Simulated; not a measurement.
# Pt2SmSi2, a composed functional: a self-consistent calculation at fixed positions

Program: an electronic-structure code (development build), plane waves with its own PAW datasets. The cell is a known structure type with other elements put in, at an estimated volume. It was generated, and needn't be a real material.

## Input

Lengths are in Å, energies in eV and positions fractional. Keys for the starting density, mixing and convergence are left out.

```yaml
crystal:
  lattice:
    - [0.0, 4.160615, 0.0]
    - [4.160615, 0.0, 0.0]
    - [2.080308, 2.080308, -4.915178]
  atoms:
    - { symbol: Pt, position: [0.75, 0.25, 0.5] }
    - { symbol: Pt, position: [0.25, 0.75, 0.5] }
    - { symbol: Sm, position: [0.0, 0.0, 0.0] }
    - { symbol: Si, position: [0.375, 0.375, 0.25] }
    - { symbol: Si, position: [0.625, 0.625, 0.75] }
kpoints:
  mp_grid: { grid: [5, 5, 4], shift: [0.0, 0.0, 0.0] }
magnetization:
  spin_polarized: false
scf:
  occupations: { method: tetrahedron }
  lower_state_search: "off"
hamiltonian:
  pseudopotentials: { kind: paw }
  xc: { exchange: { rpw86: 0.16, rpbe: 0.84 }, correlation: lda }
basis:
  ecutwfc: 420
```

## Result

- Free energy: -34919.3280 eV per cell, -6983.8656 eV per atom (its zero depends on the PAW datasets)
- Valence electrons: 60
- k-points at the start of the run: 33
- Spin: not polarised

Electrons near each atom are the smooth valence density's integral over a sphere (radii in Å: Pt 1.40, Sm 1.40, Si 1.40). The spheres may overlap, only waves up to 11 Å⁻¹ are summed, and the values aren't ionic charges.

| Atom | Electrons |
|---|---|
| Pt 1 | 17.36 |
| Pt 2 | 17.36 |
| Sm 3 | 13.76 |
| Si 4 | 3.94 |
| Si 5 | 3.94 |

Long-wave Fourier components of the smooth valence density, as its integral over the cell times exp(-iG·r), in electrons:

| h k l | d, Å | Re | Im |
|---|---|---|---|
| 0 0 1 | 4.915 | -17.2 | 0.00 |
| 0 1 0 | 3.832 | 7.98 | 0.00 |
| 0 1 1 | 3.832 | 7.98 | 0.00 |
| 1 0 0 | 3.832 | 7.98 | 0.00 |
| 1 0 1 | 3.832 | 7.98 | 0.00 |
| 1 1 1 | 2.942 | -10.9 | 0.00 |
| 1 -1 0 | 2.942 | -10.9 | 0.00 |
| 0 1 2 | 2.574 | 8.26 | 0.00 |
| 0 1 -1 | 2.574 | 8.26 | 0.00 |
| 1 0 2 | 2.574 | 8.26 | 0.00 |
| 1 0 -1 | 2.574 | 8.26 | 0.00 |
| 1 1 0 | 2.524 | 25.3 | 0.00 |
| 1 1 2 | 2.524 | 25.3 | 0.00 |
| 1 -1 1 | 2.524 | 25.3 | 0.00 |

A later search on this cell and these settings reached a state 14 meV per atom lower, so the state above isn't the ground state.
